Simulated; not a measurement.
# Bi4Cm4, r2SCAN: a self-consistent calculation at fixed positions

Program: an electronic-structure code (development build), plane waves with its own PAW datasets. The cell is strained, with displaced atoms. It was generated, and needn't be a real material.

## Input

Lengths are in Å, energies in eV and positions fractional. Keys for the starting density, mixing and convergence are left out.

```yaml
crystal:
  lattice:
    - [-6.474892, -0.037626, 0.081076]
    - [-0.081076, 0.068279, 6.369653]
    - [3.234534, 6.479086, 3.212567]
  atoms:
    - { symbol: Bi, position: [0.93647, 0.049235, 0.993539] }
    - { symbol: Bi, position: [0.530872, 0.51561, 0.991482] }
    - { symbol: Bi, position: [0.735819, 0.737501, 0.497213] }
    - { symbol: Bi, position: [0.292078, 0.281817, 0.515137] }
    - { symbol: Cm, position: [0.716589, 0.263928, 0.502331], spin: 7.0 }
    - { symbol: Cm, position: [0.227579, 0.678769, 0.505491], spin: 7.0 }
    - { symbol: Cm, position: [0.983234, 0.481407, 0.954222], spin: 7.0 }
    - { symbol: Cm, position: [0.541929, 0.961864, 0.041421], spin: 7.0 }
kpoints:
  mp_grid: { grid: [3, 3, 3], shift: [0.0, 0.5, 0.0] }
magnetization:
  spin_polarized: true
scf:
  occupations: { method: fermi_dirac }
  lower_state_search: "off"
hamiltonian:
  pseudopotentials: { kind: paw }
  xc: r2scan
basis:
  ecutwfc: 500
```

## Result

- Free energy: -114444.8621 eV per cell, -14305.6078 eV per atom (its zero depends on the PAW datasets)
- Energy extrapolated to zero smearing: -114444.8515 eV per cell
- Valence electrons: 132
- k-points at the start of the run: 14
- Spin: collinear
- Total spin moment of the cell: about 28.0 μB

Electrons near each atom are the smooth valence density's integral over a sphere (radii in Å: Bi 1.40, Cm 1.40). The spheres may overlap, only waves up to 11 Å⁻¹ are summed, and the values aren't ionic charges. The spin moments are the program's own, from other spheres that don't overlap.

| Atom | Electrons | Spin moment, μB |
|---|---|---|
| Bi 1 | 13.26 | -0.06 |
| Bi 2 | 13.10 | -0.09 |
| Bi 3 | 13.22 | -0.08 |
| Bi 4 | 13.31 | -0.04 |
| Cm 5 | 15.34 | 6.73 |
| Cm 6 | 15.48 | 6.53 |
| Cm 7 | 15.40 | 6.65 |
| Cm 8 | 15.38 | 6.70 |

Long-wave Fourier components of the smooth valence density, as its integral over the cell times exp(-iG·r), in electrons:

| h k l | d, Å | Re | Im |
|---|---|---|---|
| 0 0 1 | 6.425 | -1.09 | 3.37 |
| 1 0 -1 | 5.809 | 3.06 | 4.91 |
| 0 1 1 | 5.755 | 13.0 | -8.15 |
| 1 0 0 | 5.753 | -5.72 | 12.8 |
| 0 1 0 | 5.657 | -11.9 | -1.98 |
| 1 1 0 | 4.598 | -1.17 | 7.29 |
| 1 -1 -1 | 4.482 | -2.64 | 12.5 |
| 1 1 1 | 3.752 | -5.17 | -14.3 |
| 1 1 -1 | 3.727 | -5.63 | -15.2 |
| 1 -1 -2 | 3.717 | -6.15 | 9.95 |
| 1 -1 0 | 3.636 | -6.79 | 10.5 |
| 1 0 -2 | 3.592 | -2.44 | -2.30 |
| 0 1 2 | 3.590 | -8.27 | -12.6 |
| 1 0 1 | 3.552 | 5.19 | 14.9 |

This state isn't known to be the ground state. An open f shell has many self-consistent states, and a run often ends in a higher one.
